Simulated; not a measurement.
# As6Li2Gd2, r2SCAN: a self-consistent calculation at fixed positions

Program: an electronic-structure code (development build), plane waves with its own PAW datasets. The cell is a known structure type with other elements put in, at an estimated volume. It was generated, and needn't be a real material.

## Input

Lengths are in Å, energies in eV and positions fractional. Keys for the starting density, mixing and convergence are left out.

```yaml
crystal:
  lattice:
    - [4.41831179, 4.41831179, 0.0]
    - [4.41831179, -4.41831179, 0.0]
    - [0.0, 0.0, 4.41831179]
  atoms:
    - { symbol: As, position: [0.25, 0.25, 0.0] }
    - { symbol: As, position: [0.75, 0.75, 0.0] }
    - { symbol: As, position: [0.25, 0.75, 0.0] }
    - { symbol: As, position: [0.75, 0.25, 0.0] }
    - { symbol: As, position: [0.0, 0.0, 0.5] }
    - { symbol: As, position: [0.5, 0.5, 0.5] }
    - { symbol: Li, position: [0.0, 0.0, 0.0] }
    - { symbol: Li, position: [0.5, 0.5, 0.0] }
    - { symbol: Gd, position: [0.0, 0.5, 0.5] }
    - { symbol: Gd, position: [0.5, 0.0, 0.5] }
kpoints:
  mp_grid: { grid: [3, 3, 4], shift: [0.5, 0.5, 0.5] }
magnetization:
  spin_polarized: true
scf:
  occupations: { method: fermi_dirac }
hamiltonian:
  pseudopotentials: { kind: paw }
  xc: r2scan
basis:
  ecutwfc: 500
```

## Result

- Free energy: -48292.3368 eV per cell, -4829.2337 eV per atom (its zero depends on the PAW datasets)
- Energy extrapolated to zero smearing: -48292.2954 eV per cell
- Valence electrons: 132
- k-points at the start of the run: 18 (the crystal's symmetry wasn't imposed)
- Spin: collinear
- Total spin moment of the cell: about 0.0 μB

Electrons near each atom are the smooth valence density's integral over a sphere (radii in Å: As 1.40, Li 1.40, Gd 1.40). The spheres may overlap, only waves up to 11 Å⁻¹ are summed, and the values aren't ionic charges. The spin moments are the program's own, from other spheres that don't overlap.

| Atom | Electrons | Spin moment, μB |
|---|---|---|
| As 1 | 14.14 | 0.00 |
| As 2 | 14.14 | 0.00 |
| As 3 | 14.14 | 0.00 |
| As 4 | 14.14 | 0.00 |
| As 5 | 14.14 | 0.00 |
| As 6 | 14.14 | 0.00 |
| Li 7 | 4.40 | 0.00 |
| Li 8 | 4.40 | 0.00 |
| Gd 9 | 15.70 | -7.02 |
| Gd 10 | 15.70 | 7.02 |

Long-wave Fourier components of the smooth valence density, as its integral over the cell times exp(-iG·r), in electrons:

| h k l | d, Å | Re | Im |
|---|---|---|---|
| 1 -1 0 | 4.418 | 2.34 | 0.00 |
| 0 0 1 | 4.418 | 2.34 | 0.00 |
| 1 1 0 | 4.418 | 2.34 | 0.00 |
| 0 2 0 | 3.124 | 4.58 | 0.00 |
| 1 -1 1 | 3.124 | 4.59 | 0.00 |
| 1 -1 -1 | 3.124 | 4.59 | 0.00 |
| 1 1 1 | 3.124 | 4.59 | 0.00 |
| 1 1 -1 | 3.124 | 4.59 | 0.00 |
| 2 0 0 | 3.124 | 4.58 | 0.00 |
| 0 2 1 | 2.551 | -67.9 | 0.00 |
| 0 2 -1 | 2.551 | -67.9 | 0.00 |
| 2 0 1 | 2.551 | -67.9 | 0.00 |
| 2 0 -1 | 2.551 | -67.9 | 0.00 |
| 2 -2 0 | 2.209 | 65.2 | 0.00 |

This state isn't known to be the ground state.
